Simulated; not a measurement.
# Li3TmCu2, PBE: a self-consistent calculation at fixed positions

Program: an electronic-structure code (development build), plane waves with its own PAW datasets. The cell is a known structure type with other elements put in, at an estimated volume. It was generated, and needn't be a real material.

## Input

Lengths are in Å, energies in eV and positions fractional. Keys for the starting density, mixing and convergence are left out.

```yaml
crystal:
  lattice:
    - [4.10115199, 0.0, 0.0]
    - [-2.05057549, 3.55170368, 0.0]
    - [0.0, 0.0, 6.50672111]
  atoms:
    - { symbol: Li, position: [0.3333, 0.6667, 0.643] }
    - { symbol: Li, position: [0.6667, 0.3333, 0.357] }
    - { symbol: Li, position: [0.0, 0.0, 0.5] }
    - { symbol: Tm, position: [0.0, 0.0, 0.0] }
    - { symbol: Cu, position: [0.3333, 0.6667, 0.24612] }
    - { symbol: Cu, position: [0.6667, 0.3333, 0.75388] }
kpoints:
  mp_grid: { grid: [5, 5, 3], shift: [0.0, 0.0, 0.0] }
magnetization:
  spin_polarized: true
scf:
  occupations: { method: fermi_dirac }
hamiltonian:
  pseudopotentials: { kind: paw }
  xc: pbe
basis:
  ecutwfc: 420
```

## Result

- Free energy: -26775.9086 eV per cell, -4462.6514 eV per atom (its zero depends on the PAW datasets)
- Energy extrapolated to zero smearing: -26775.7577 eV per cell
- Valence electrons: 70
- k-points at the start of the run: 24
- Spin: collinear
- Total spin moment of the cell: about 1.4 μB

Electrons near each atom are the smooth valence density's integral over a sphere (radii in Å: Li 1.40, Tm 1.40, Cu 1.40). The spheres may overlap, only waves up to 11 Å⁻¹ are summed, and the values aren't ionic charges. The spin moments are the program's own, from other spheres that don't overlap.

| Atom | Electrons | Spin moment, μB |
|---|---|---|
| Li 1 | 2.99 | 0.00 |
| Li 2 | 2.99 | 0.00 |
| Li 3 | 2.76 | 0.00 |
| Tm 4 | 20.78 | 1.39 |
| Cu 5 | 18.42 | 0.01 |
| Cu 6 | 18.42 | 0.01 |

Long-wave Fourier components of the smooth valence density, as its integral over the cell times exp(-iG·r), in electrons:

| h k l | d, Å | Re | Im |
|---|---|---|---|
| 0 0 1 | 6.507 | 15.8 | 0.00 |
| 0 1 0 | 3.552 | 1.53 | 0.00 |
| 1 0 0 | 3.552 | 1.53 | 0.00 |
| 1 -1 0 | 3.552 | 1.51 | 0.00 |
| 0 0 2 | 3.253 | -12.6 | 0.00 |
| 0 1 1 | 3.118 | 38.0 | 0.00 |
| 0 1 -1 | 3.118 | -8.05 | 0.00 |
| 1 0 1 | 3.118 | -8.05 | 0.00 |
| 1 0 -1 | 3.118 | 38.0 | 0.00 |
| 1 -1 1 | 3.118 | 38.0 | 0.00 |
| 1 -1 -1 | 3.118 | -8.04 | 0.00 |
| 0 1 2 | 2.399 | 32.3 | 0.00 |
| 0 1 -2 | 2.399 | 24.6 | 0.00 |
| 1 0 2 | 2.399 | 24.6 | 0.00 |

This state isn't known to be the ground state. An open f shell has many self-consistent states, and a run often ends in a higher one.
